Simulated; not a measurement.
# Hf4Si4Pd4, a composed functional: a self-consistent calculation at fixed positions

Program: an electronic-structure code (development build), plane waves with its own PAW datasets. The cell is disordered. It was generated, and needn't be a real material.

## Input

Lengths are in Å, energies in eV and positions fractional. Keys for the starting density, mixing and convergence are left out.

```yaml
crystal:
  lattice:
    - [5.744299, -0.938464, 0.374967]
    - [1.092012, 5.982074, -0.496976]
    - [-0.334998, -0.25089, 5.642078]
  atoms:
    - { symbol: Hf, position: [0.820724, 0.540581, 0.328889] }
    - { symbol: Hf, position: [0.185288, 0.254667, 0.496407] }
    - { symbol: Hf, position: [0.823669, 0.999778, 0.674582] }
    - { symbol: Hf, position: [0.441546, 0.886661, 0.973555] }
    - { symbol: Si, position: [0.146318, 0.21633, 0.032237] }
    - { symbol: Si, position: [0.993428, 0.935737, 0.236268] }
    - { symbol: Si, position: [0.580641, 0.189193, 0.292921] }
    - { symbol: Si, position: [0.900928, 0.403509, 0.842147] }
    - { symbol: Pd, position: [0.341586, 0.532434, 0.201386] }
    - { symbol: Pd, position: [0.137931, 0.679862, 0.668153] }
    - { symbol: Pd, position: [0.432804, 0.879267, 0.454514] }
    - { symbol: Pd, position: [0.506424, 0.305105, 0.843751] }
kpoints:
  mp_grid: { grid: [3, 3, 3], shift: [0.0, 0.5, 0.0] }
magnetization:
  spin_polarized: false
scf:
  occupations: { method: fermi_dirac }
  lower_state_search: "off"
hamiltonian:
  pseudopotentials: { kind: paw }
  xc:
    exchange: { pbe: { weight: 1.0, kappa: 1.07, mu: 0.129 } }
    correlation: lda
basis:
  ecutwfc: 420
```

## Result

- Free energy: -93074.7247 eV per cell, -7756.2271 eV per atom (its zero depends on the PAW datasets)
- Energy extrapolated to zero smearing: -93074.5936 eV per cell
- Valence electrons: 192
- k-points at the start of the run: 14
- Spin: not polarised

Electrons near each atom are the smooth valence density's integral over a sphere (radii in Å: Hf 1.40, Si 1.40, Pd 1.40). The spheres may overlap, only waves up to 11 Å⁻¹ are summed, and the values aren't ionic charges.

| Atom | Electrons |
|---|---|
| Hf 1 | 24.05 |
| Hf 2 | 24.47 |
| Hf 3 | 24.29 |
| Hf 4 | 24.19 |
| Si 5 | 4.10 |
| Si 6 | 3.54 |
| Si 7 | 3.79 |
| Si 8 | 3.89 |
| Pd 9 | 17.76 |
| Pd 10 | 17.64 |
| Pd 11 | 17.77 |
| Pd 12 | 17.69 |

Long-wave Fourier components of the smooth valence density, as the integral over the cell of the density times exp(-iG·r), in electrons:

| h k l | d, Å | Re | Im |
|---|---|---|---|
| 0 1 0 | 6.044 | 3.30 | 5.31 |
| 1 0 0 | 5.831 | -16.5 | -18.5 |
| 0 0 1 | 5.605 | -27.2 | 7.09 |
| 0 1 -1 | 4.419 | -5.26 | -28.9 |
| 1 1 0 | 4.229 | -17.3 | -0.64 |
| 1 -1 0 | 4.165 | -13.0 | 13.4 |
| 1 0 1 | 4.071 | -38.5 | 5.88 |
| 1 0 -1 | 4.011 | -31.2 | -4.23 |
| 0 1 1 | 3.857 | 8.37 | 41.8 |
| 1 -1 1 | 3.523 | -22.8 | -8.87 |
| 1 1 -1 | 3.521 | 54.3 | -14.5 |
| 1 1 1 | 3.247 | -19.3 | 18.8 |
| 1 -1 -1 | 3.188 | -6.81 | -2.51 |
| 0 2 0 | 3.022 | 12.0 | 15.9 |

This state isn't known to be the ground state.
